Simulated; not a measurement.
# Nb8O24K8, PBEsol +U: a self-consistent calculation at fixed positions

Program: an electronic-structure code (development build), plane waves with its own PAW datasets. The cell is a crystal's, with a point defect. It was generated, and needn't be a real material.

## Input

Lengths are in Å, energies in eV and positions fractional. Keys for the starting density, mixing and convergence are left out.

```yaml
crystal:
  lattice:
    - [8.03579122, 0.0, 0.0]
    - [0.0, 8.03579122, 0.0]
    - [0.0, 0.0, 8.03579122]
  atoms:
    - { symbol: Nb, position: [0.0, 0.0, 0.0] }
    - { symbol: Nb, position: [0.0, 0.0, 0.5] }
    - { symbol: Nb, position: [0.0, 0.5, 0.0] }
    - { symbol: Nb, position: [0.0, 0.5, 0.5] }
    - { symbol: Nb, position: [0.5, 0.0, 0.0] }
    - { symbol: Nb, position: [0.5, 0.0, 0.5] }
    - { symbol: Nb, position: [0.5, 0.5, 0.017001318] }
    - { symbol: Nb, position: [0.5, 0.5, 0.482998682] }
    - { symbol: O, position: [0.25, 0.0, 0.0] }
    - { symbol: O, position: [0.25, 0.0, 0.5] }
    - { symbol: O, position: [0.25, 0.5, 0.0] }
    - { symbol: O, position: [0.25, 0.5, 0.5] }
    - { symbol: O, position: [0.75, 0.0, 0.0] }
    - { symbol: O, position: [0.75, 0.0, 0.5] }
    - { symbol: O, position: [0.75, 0.5, 0.0] }
    - { symbol: O, position: [0.75, 0.5, 0.5] }
    - { symbol: O, position: [0.0, 0.25, 0.0] }
    - { symbol: O, position: [0.0, 0.25, 0.5] }
    - { symbol: O, position: [0.0, 0.75, 0.0] }
    - { symbol: O, position: [0.0, 0.75, 0.5] }
    - { symbol: O, position: [0.5, 0.25, 0.0] }
    - { symbol: O, position: [0.5, 0.25, 0.5] }
    - { symbol: O, position: [0.5, 0.75, 0.0] }
    - { symbol: O, position: [0.5, 0.75, 0.5] }
    - { symbol: O, position: [0.0, 0.0, 0.25] }
    - { symbol: O, position: [0.0, 0.0, 0.75] }
    - { symbol: O, position: [0.0, 0.5, 0.25] }
    - { symbol: O, position: [0.0, 0.5, 0.75] }
    - { symbol: O, position: [0.5, 0.0, 0.25] }
    - { symbol: O, position: [0.5, 0.0, 0.75] }
    - { symbol: O, position: [0.5, 0.5, 0.25] }
    - { symbol: O, position: [0.5, 0.5, 0.75], spin: 1.0 }
    - { symbol: K, position: [0.25, 0.25, 0.25] }
    - { symbol: K, position: [0.25, 0.25, 0.75] }
    - { symbol: K, position: [0.25, 0.75, 0.25] }
    - { symbol: K, position: [0.25, 0.75, 0.75] }
    - { symbol: K, position: [0.75, 0.25, 0.25] }
    - { symbol: K, position: [0.75, 0.25, 0.75] }
    - { symbol: K, position: [0.75, 0.75, 0.25] }
    - { symbol: K, position: [0.75, 0.75, 0.75] }
kpoints:
  mp_grid: { grid: [3, 3, 3], shift: [0.5, 0.5, 0.5] }
magnetization:
  spin_polarized: true
scf:
  occupations: { method: fermi_dirac }
hamiltonian:
  pseudopotentials: { kind: paw }
  xc: pbesol
  hubbard:
    projectors: all-electron-ortho-atomic
    sites: [{ species: O, l: p, u_eff: 6.57 }]
basis:
  ecutwfc: 420
total_charge: 1
```

## Result

- Free energy: -61536.7171 eV per cell, -1538.4179 eV per atom (its zero depends on the PAW datasets)
- Energy extrapolated to zero smearing: -61536.7169 eV per cell
- Valence electrons: 319
- k-points at the start of the run: 14 (the crystal's symmetry wasn't imposed)
- Spin: collinear

Electrons near each atom are the smooth valence density's integral over a sphere (radii in Å: Nb 1.40, O 0.95, K 1.40). The spheres may overlap, only waves up to 11 Å⁻¹ are summed, and the values aren't ionic charges. The spin moments are the program's own, from other spheres that don't overlap.

| Atom | Electrons | Spin moment, μB |
|---|---|---|
| Nb 1 | 11.64 | 0.00 |
| Nb 2 | 11.64 | 0.00 |
| Nb 3 | 11.63 | 0.00 |
| Nb 4 | 11.63 | 0.00 |
| Nb 5 | 11.63 | 0.00 |
| Nb 6 | 11.63 | 0.00 |
| Nb 7 | 11.74 | -0.01 |
| Nb 8 | 11.74 | -0.01 |
| O 9 | 5.79 | 0.00 |
| O 10 | 5.79 | 0.00 |
| O 11 | 5.79 | 0.00 |
| O 12 | 5.79 | 0.00 |
| O 13 | 5.79 | 0.00 |
| O 14 | 5.79 | 0.00 |
| O 15 | 5.79 | 0.00 |
| O 16 | 5.79 | 0.00 |
| O 17 | 5.79 | 0.00 |
| O 18 | 5.79 | 0.00 |
| O 19 | 5.79 | 0.00 |
| O 20 | 5.79 | 0.00 |
| O 21 | 5.78 | 0.03 |
| O 22 | 5.78 | 0.03 |
| O 23 | 5.78 | 0.03 |
| O 24 | 5.78 | 0.03 |
| O 25 | 5.79 | 0.00 |
| O 26 | 5.79 | 0.00 |
| O 27 | 5.79 | 0.00 |
| O 28 | 5.79 | 0.00 |
| O 29 | 5.79 | 0.01 |
| O 30 | 5.79 | 0.01 |
| O 31 | 5.92 | -0.01 |
| O 32 | 5.51 | 0.82 |
| K 33 | 7.91 | 0.00 |
| K 34 | 7.91 | 0.00 |
| K 35 | 7.91 | 0.00 |
| K 36 | 7.91 | 0.00 |
| K 37 | 7.91 | 0.00 |
| K 38 | 7.91 | 0.00 |
| K 39 | 7.91 | 0.00 |
| K 40 | 7.91 | 0.00 |

Long-wave Fourier components of the smooth valence density, as its integral over the cell times exp(-iG·r), in electrons:

| h k l | d, Å | Re | Im |
|---|---|---|---|
| 0 0 1 | 8.036 | 0.00 | -2.50 |
| 0 1 0 | 8.036 | 0.25 | 0.00 |
| 1 0 0 | 8.036 | 0.32 | 0.00 |
| 0 1 1 | 5.682 | 0.00 | 2.27 |
| 0 1 -1 | 5.682 | 0.00 | -2.27 |
| 1 0 1 | 5.682 | 0.00 | 2.29 |
| 1 0 -1 | 5.682 | 0.00 | -2.29 |
| 1 1 0 | 5.682 | -0.25 | 0.00 |
| 1 -1 0 | 5.682 | -0.25 | 0.00 |
| 1 1 1 | 4.639 | 0.00 | -2.10 |
| 1 1 -1 | 4.639 | 0.00 | 2.10 |
| 1 -1 1 | 4.639 | 0.00 | -2.10 |
| 1 -1 -1 | 4.639 | 0.00 | 2.10 |
| 0 0 2 | 4.018 | 58.2 | 0.00 |

This state isn't known to be the ground state.
